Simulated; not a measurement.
# Sc2Au2Si2, PBE: a self-consistent calculation at fixed positions

Program: an electronic-structure code (development build), plane waves with its own PAW datasets. The cell matches entry 1510292 of the Crystallography Open Database, at 0.980 times its volume per atom.

## Input

Lengths are in Å, energies in eV and positions fractional. Keys for the starting density, mixing and convergence are left out.

```yaml
crystal:
  lattice:
    - [4.183158, 0.0, 0.0]
    - [-2.091579, 3.622722, 0.0]
    - [0.0, 0.0, 6.756415]
  atoms:
    - { symbol: Sc, position: [0.0, 0.0, 0.5] }
    - { symbol: Au, position: [0.6667, 0.3333, 0.2158] }
    - { symbol: Au, position: [0.6666, 0.3333, 0.7842] }
    - { symbol: Sc, position: [0.0, 0.0, 0.0] }
    - { symbol: Si, position: [0.3333, 0.6667, 0.297] }
    - { symbol: Si, position: [0.3334, 0.6667, 0.703] }
kpoints:
  mp_grid: { grid: [5, 5, 3], shift: [0.0, 0.0, 0.0] }
magnetization:
  spin_polarized: false
scf:
  occupations: { method: fermi_dirac }
  lower_state_search: "off"
hamiltonian:
  pseudopotentials: { kind: paw }
  xc: pbe
basis:
  ecutwfc: 420
```

## Result

- Free energy: -31846.3738 eV per cell, -5307.7290 eV per atom (its zero depends on the PAW datasets)
- Energy extrapolated to zero smearing: -31846.3493 eV per cell
- Valence electrons: 68
- k-points at the start of the run: 24
- Spin: not polarised

Electrons near each atom are the smooth valence density's integral over a sphere (radii in Å: Sc 1.40, Au 1.40, Si 1.40). The spheres may overlap, only waves up to 11 Å⁻¹ are summed, and the values aren't ionic charges.

| Atom | Electrons |
|---|---|
| Sc 1 | 9.67 |
| Au 2 | 18.18 |
| Au 3 | 18.18 |
| Sc 4 | 9.62 |
| Si 5 | 3.64 |
| Si 6 | 3.64 |

Long-wave Fourier components of the smooth valence density, as its integral over the cell times exp(-iG·r), in electrons:

| h k l | d, Å | Re | Im |
|---|---|---|---|
| 0 0 1 | 6.756 | 5.46 | 0.00 |
| 0 1 0 | 3.623 | -0.57 | -20.5 |
| 1 0 0 | 3.623 | -0.57 | 20.5 |
| 1 -1 0 | 3.623 | -0.57 | -20.5 |
| 0 0 2 | 3.378 | -11.8 | 0.00 |
| 0 1 1 | 3.193 | -2.26 | -5.22 |
| 0 1 -1 | 3.193 | -2.26 | -5.22 |
| 1 0 1 | 3.193 | -2.25 | 5.21 |
| 1 0 -1 | 3.193 | -2.26 | 5.23 |
| 1 -1 1 | 3.193 | -2.25 | -5.21 |
| 1 -1 -1 | 3.193 | -2.26 | -5.23 |
| 0 1 2 | 2.471 | 19.5 | 14.2 |
| 0 1 -2 | 2.471 | 19.5 | 14.2 |
| 1 0 2 | 2.471 | 19.5 | -14.2 |

This state isn't known to be the ground state.
